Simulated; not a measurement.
# Ag2F8Au2, PBE: a self-consistent calculation at fixed positions

Program: an electronic-structure code (development build), plane waves with its own PAW datasets. The cell is strained, with displaced atoms. It was generated, and needn't be a real material.

## Input

Lengths are in Å, energies in eV and positions fractional. Keys for the starting density, mixing and convergence are left out.

```yaml
crystal:
  lattice:
    - [-0.010607, 5.504428, -0.003705]
    - [5.511085, -0.010607, 0.031137]
    - [2.721159, 2.750371, -5.260556]
  atoms:
    - { symbol: Ag, position: [0.239125, 0.220229, 0.529695] }
    - { symbol: Ag, position: [0.751421, 0.798757, 0.474888] }
    - { symbol: F, position: [0.531646, 0.046906, 0.263788] }
    - { symbol: F, position: [0.084956, 0.240492, 0.187198] }
    - { symbol: F, position: [0.246132, 0.753018, 0.218947] }
    - { symbol: F, position: [0.712697, 0.551575, 0.217859] }
    - { symbol: F, position: [0.942622, 0.790137, 0.761615] }
    - { symbol: F, position: [0.441538, 0.973305, 0.778132] }
    - { symbol: F, position: [0.334289, 0.420797, 0.786312] }
    - { symbol: F, position: [0.744548, 0.303454, 0.798988] }
    - { symbol: Au, position: [0.514558, 0.035665, 0.020979] }
    - { symbol: Au, position: [0.013254, 0.478682, 0.979774] }
kpoints:
  mp_grid: { grid: [4, 4, 4], shift: [0.5, 0.5, 0.5] }
magnetization:
  spin_polarized: false
scf:
  occupations: { method: fermi_dirac, width: 0.0641 }
  lower_state_search: "off"
hamiltonian:
  pseudopotentials: { kind: paw }
  xc: pbe
basis:
  ecutwfc: 420
```

## Result

- Free energy: -47928.6519 eV per cell, -3994.0543 eV per atom (its zero depends on the PAW datasets)
- Energy extrapolated to zero smearing: -47928.6519 eV per cell
- Valence electrons: 132
- k-points at the start of the run: 32
- Spin: not polarised

Electrons near each atom are the smooth valence density's integral over a sphere (radii in Å: Ag 1.40, F 0.96, Au 1.40). The spheres may overlap, only waves up to 11 Å⁻¹ are summed, and the values aren't ionic charges.

| Atom | Electrons |
|---|---|
| Ag 1 | 17.82 |
| Ag 2 | 17.82 |
| F 3 | 7.03 |
| F 4 | 7.02 |
| F 5 | 6.90 |
| F 6 | 6.71 |
| F 7 | 6.75 |
| F 8 | 6.73 |
| F 9 | 6.81 |
| F 10 | 7.13 |
| Au 11 | 20.64 |
| Au 12 | 19.45 |

Long-wave Fourier components of the smooth valence density, as the integral over the cell of the density times exp(-iG·r), in electrons:

| h k l | d, Å | Re | Im |
|---|---|---|---|
| 0 0 1 | 5.274 | 8.58 | 0.62 |
| 0 1 0 | 4.907 | 8.29 | -7.43 |
| 1 0 1 | 4.883 | 2.95 | 2.42 |
| 1 0 0 | 4.877 | -4.29 | -1.16 |
| 0 1 1 | 4.862 | -2.98 | -11.8 |
| 1 -1 0 | 3.902 | -6.90 | -2.47 |
| 1 1 1 | 3.887 | -10.6 | 1.70 |
| 1 -1 1 | 3.150 | -44.7 | 2.32 |
| 1 1 0 | 3.139 | -50.6 | 2.66 |
| 1 -1 -1 | 3.124 | -52.2 | -4.09 |
| 1 1 2 | 3.119 | -52.2 | 4.51 |
| 0 1 -1 | 2.979 | -13.9 | -2.54 |
| 1 0 2 | 2.965 | -4.61 | 0.65 |
| 1 0 -1 | 2.961 | -2.46 | -3.16 |

This state isn't known to be the ground state.
